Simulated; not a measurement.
# Pb2Sb2O4Cl2, PBE: a self-consistent calculation at fixed positions

Program: an electronic-structure code (development build), plane waves with its own PAW datasets. The cell is a slab in vacuum. It was generated, and needn't be a real material.

## Input

Lengths are in Å, energies in eV and positions fractional. Keys for the starting density, mixing and convergence are left out.

```yaml
crystal:
  lattice:
    - [8.703683, 0.0, 0.0]
    - [1.8428, -5.331802, 0.0]
    - [0.0, 0.0, 17.74730353]
  atoms:
    - { symbol: Pb, position: [0.398359, 0.299749, 0.4712774] }
    - { symbol: Pb, position: [0.895949, 0.53717, 0.47100471] }
    - { symbol: Sb, position: [0.170376, 0.896382, 0.57081437] }
    - { symbol: Sb, position: [0.559947, 0.698843, 0.59906511] }
    - { symbol: O, position: [0.356655, 0.015465, 0.58400962] }
    - { symbol: O, position: [0.162858, 0.698553, 0.46449258] }
    - { symbol: O, position: [0.389323, 0.572497, 0.58325309] }
    - { symbol: O, position: [0.136345, 0.140501, 0.46746883] }
    - { symbol: Cl, position: [0.539042, 0.727012, 0.40093489] }
    - { symbol: Cl, position: [0.733954, 0.128091, 0.52601321] }
kpoints:
  mp_grid: { grid: [3, 4, 1], shift: [0.0, 0.0, 0.0] }
magnetization:
  spin_polarized: false
scf:
  occupations: { method: fermi_dirac }
hamiltonian:
  pseudopotentials: { kind: paw }
  xc: pbe
basis:
  ecutwfc: 420
efield:
  axis: 3
  dipole_correction: true
  amplitude: -0.087
```

## Result

- Free energy: -41208.1004 eV per cell, -4120.8100 eV per atom (its zero depends on the PAW datasets)
- Energy extrapolated to zero smearing: -41208.0362 eV per cell
- Valence electrons: 96
- k-points at the start of the run: 7
- Spin: not polarised

Electrons near each atom are the smooth valence density's integral over a sphere (radii in Å: Pb 1.40, Sb 1.40, O 0.95, Cl 1.28). The spheres may overlap, only waves up to 11 Å⁻¹ are summed, and the values aren't ionic charges.

| Atom | Electrons |
|---|---|
| Pb 1 | 11.75 |
| Pb 2 | 11.70 |
| Sb 3 | 13.16 |
| Sb 4 | 13.25 |
| O 5 | 5.69 |
| O 6 | 5.44 |
| O 7 | 5.73 |
| O 8 | 5.43 |
| Cl 9 | 6.11 |
| Cl 10 | 6.16 |

Long-wave Fourier components of the smooth valence density, as its integral over the cell times exp(-iG·r), in electrons:

| h k l | d, Å | Re | Im |
|---|---|---|---|
| 0 0 1 | 17.747 | -86.4 | 10.4 |
| 0 0 2 | 8.874 | 61.7 | -15.9 |
| 1 0 0 | 8.226 | -14.4 | -16.7 |
| 1 0 1 | 7.463 | 14.6 | 8.94 |
| 1 0 -1 | 7.463 | 6.12 | 21.7 |
| 1 0 2 | 6.033 | -7.19 | -0.96 |
| 1 0 -2 | 6.033 | 6.61 | -22.2 |
| 0 0 3 | 5.916 | -31.3 | 14.0 |
| 1 1 0 | 5.341 | 4.37 | -16.3 |
| 0 1 0 | 5.332 | -2.51 | 15.4 |
| 1 1 1 | 5.114 | 3.76 | 19.8 |
| 1 1 -1 | 5.114 | -10.5 | 4.42 |
| 0 1 1 | 5.106 | -5.21 | -5.75 |
| 0 1 -1 | 5.106 | 10.2 | -16.6 |

This state isn't known to be the ground state.
